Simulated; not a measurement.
# Rb2CaAgH3, r2SCAN: a self-consistent calculation at fixed positions

Program: an electronic-structure code (development build), plane waves with its own PAW datasets. The cell is a crystal's, with a point defect. It was generated, and needn't be a real material.

## Input

Lengths are in Å, energies in eV and positions fractional. Keys for the starting density, mixing and convergence are left out.

```yaml
crystal:
  lattice:
    - [-0.00072, 4.620552, -0.015269]
    - [4.670975, -0.00072, 0.01017]
    - [2.318358, 2.335093, -7.781214]
  atoms:
    - { symbol: Rb, position: [0.349685, 0.365501, 0.300026] }
    - { symbol: Rb, position: [0.671932, 0.674185, 0.694423] }
    - { symbol: Ca, position: [0.00207, 0.007514, 0.989508] }
    - { symbol: Ag, position: [0.138273, 0.159823, 0.700854] }
    - { symbol: H, position: [0.82006, 0.855968, 0.287706] }
    - { symbol: H, position: [0.0016, 0.508146, 0.988383] }
    - { symbol: H, position: [0.488969, 0.006311, 0.013763] }
kpoints:
  mp_grid: { grid: [4, 4, 3], shift: [0.0, 0.5, 0.5] }
magnetization:
  spin_polarized: false
scf:
  occupations: { method: fermi_dirac }
  lower_state_search: "off"
hamiltonian:
  pseudopotentials: { kind: paw }
  xc: r2scan
basis:
  ecutwfc: 500
```

## Result

- Free energy: -16029.3781 eV per cell, -2289.9112 eV per atom (its zero depends on the PAW datasets)
- Energy extrapolated to zero smearing: -16029.3780 eV per cell
- Valence electrons: 50
- k-points at the start of the run: 24
- Spin: not polarised

Electrons near each atom are the smooth valence density's integral over a sphere (radii in Å: Rb 1.40, Ca 1.40, Ag 1.40, H 0.66). The spheres may overlap, only waves up to 11 Å⁻¹ are summed, and the values aren't ionic charges.

| Atom | Electrons |
|---|---|
| Rb 1 | 7.46 |
| Rb 2 | 7.49 |
| Ca 3 | 8.68 |
| Ag 4 | 18.27 |
| H 5 | 0.61 |
| H 6 | 0.63 |
| H 7 | 0.63 |

Long-wave Fourier components of the smooth valence density, as its integral over the cell times exp(-iG·r), in electrons:

| h k l | d, Å | Re | Im |
|---|---|---|---|
| 0 0 1 | 7.779 | 0.23 | 16.4 |
| 0 1 0 | 4.479 | 9.56 | -11.9 |
| 0 1 1 | 4.468 | 10.8 | 12.0 |
| 1 0 1 | 4.437 | 8.81 | 13.5 |
| 1 0 0 | 4.421 | 11.4 | -10.7 |
| 0 0 2 | 3.889 | -13.0 | -7.54 |
| 0 1 -1 | 3.478 | 1.24 | -5.09 |
| 0 1 2 | 3.463 | 1.74 | 4.28 |
| 1 0 2 | 3.461 | 1.13 | 3.57 |
| 1 0 -1 | 3.439 | 1.91 | -6.67 |
| 1 -1 0 | 3.285 | 27.8 | 2.62 |
| 1 1 1 | 3.284 | 27.8 | -1.23 |
| 1 -1 1 | 3.035 | -3.97 | 11.0 |
| 1 1 2 | 3.027 | -2.10 | 12.1 |

This state isn't known to be the ground state.
